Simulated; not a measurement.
# Tl4Li2I4, PBE with spin-orbit coupling: a self-consistent calculation at fixed positions

Program: an electronic-structure code (development build), plane waves with its own PAW datasets. The cell is a known structure type with other elements put in, at an estimated volume. It was generated, and needn't be a real material.

## Input

Lengths are in Å, energies in eV and positions fractional. Keys for the starting density, mixing and convergence are left out.

```yaml
crystal:
  lattice:
    - [7.338438, 0.0, 0.0]
    - [3.669219, -6.883267, 0.0]
    - [2.691724, 0.0, -6.91462]
  atoms:
    - { symbol: Tl, position: [0.1343, 0.0, 0.6549] }
    - { symbol: Tl, position: [0.8657, 0.0, 0.3451] }
    - { symbol: Li, position: [0.1415, 0.717, 0.0] }
    - { symbol: Li, position: [0.8585, 0.283, 0.0] }
    - { symbol: Tl, position: [0.6537, 0.0, 0.125] }
    - { symbol: Tl, position: [0.3463, 0.0, 0.875] }
    - { symbol: I, position: [0.4366, 0.5846, 0.2549] }
    - { symbol: I, position: [0.9788, 0.5846, 0.7451] }
    - { symbol: I, position: [0.5634, 0.4154, 0.7451] }
    - { symbol: I, position: [0.0212, 0.4154, 0.2549] }
kpoints:
  mp_grid: { grid: [3, 3, 3], shift: [0.0, 0.0, 0.0] }
magnetization:
  noncollinear: true
  spin_orbit: true
scf:
  occupations: { method: fermi_dirac, width: 0.0469 }
hamiltonian:
  pseudopotentials: { kind: paw_fr }
  xc: pbe
total_charge: -1
basis:
  ecutwfc: 420
```

## Result

- Free energy: -76389.2115 eV per cell, -7638.9212 eV per atom (its zero depends on the PAW datasets)
- Energy extrapolated to zero smearing: -76389.1962 eV per cell
- Valence electrons: 127
- k-points at the start of the run: 27 (the crystal's symmetry wasn't imposed)
- Spin: spinor wavefunctions, with every site's spin moment under 0.01 μB

Electrons near each atom are the smooth valence density's integral over a sphere (radii in Å: Tl 1.40, Li 1.40, I 1.40). The spheres may overlap, only waves up to 11 Å⁻¹ are summed, and the values aren't ionic charges.

| Atom | Electrons |
|---|---|
| Tl 1 | 11.31 |
| Tl 2 | 11.31 |
| Li 3 | 2.52 |
| Li 4 | 2.52 |
| Tl 5 | 11.31 |
| Tl 6 | 11.31 |
| I 7 | 15.10 |
| I 8 | 15.10 |
| I 9 | 15.10 |
| I 10 | 15.10 |

Long-wave Fourier components of the smooth valence density, as its integral over the cell times exp(-iG·r), in electrons:

| h k l | d, Å | Re | Im |
|---|---|---|---|
| 0 0 1 | 6.915 | 6.54 | 0.00 |
| 0 1 0 | 6.883 | -8.64 | 0.00 |
| 1 0 0 | 6.125 | 7.26 | 0.00 |
| 1 1 0 | 6.125 | 7.26 | 0.00 |
| 1 0 1 | 5.570 | -3.23 | 0.00 |
| 1 1 1 | 5.570 | -3.23 | 0.00 |
| 0 1 1 | 4.878 | 3.42 | 0.00 |
| 0 1 -1 | 4.878 | 3.42 | 0.00 |
| 1 0 -1 | 3.987 | -19.2 | 0.00 |
| 1 1 -1 | 3.987 | -19.2 | 0.00 |
| 1 2 0 | 3.811 | -6.41 | 0.00 |
| 1 -1 0 | 3.811 | -6.41 | 0.00 |
| 1 2 1 | 3.665 | 37.3 | 0.00 |
| 1 -1 1 | 3.665 | 37.3 | 0.00 |

This state isn't known to be the ground state.
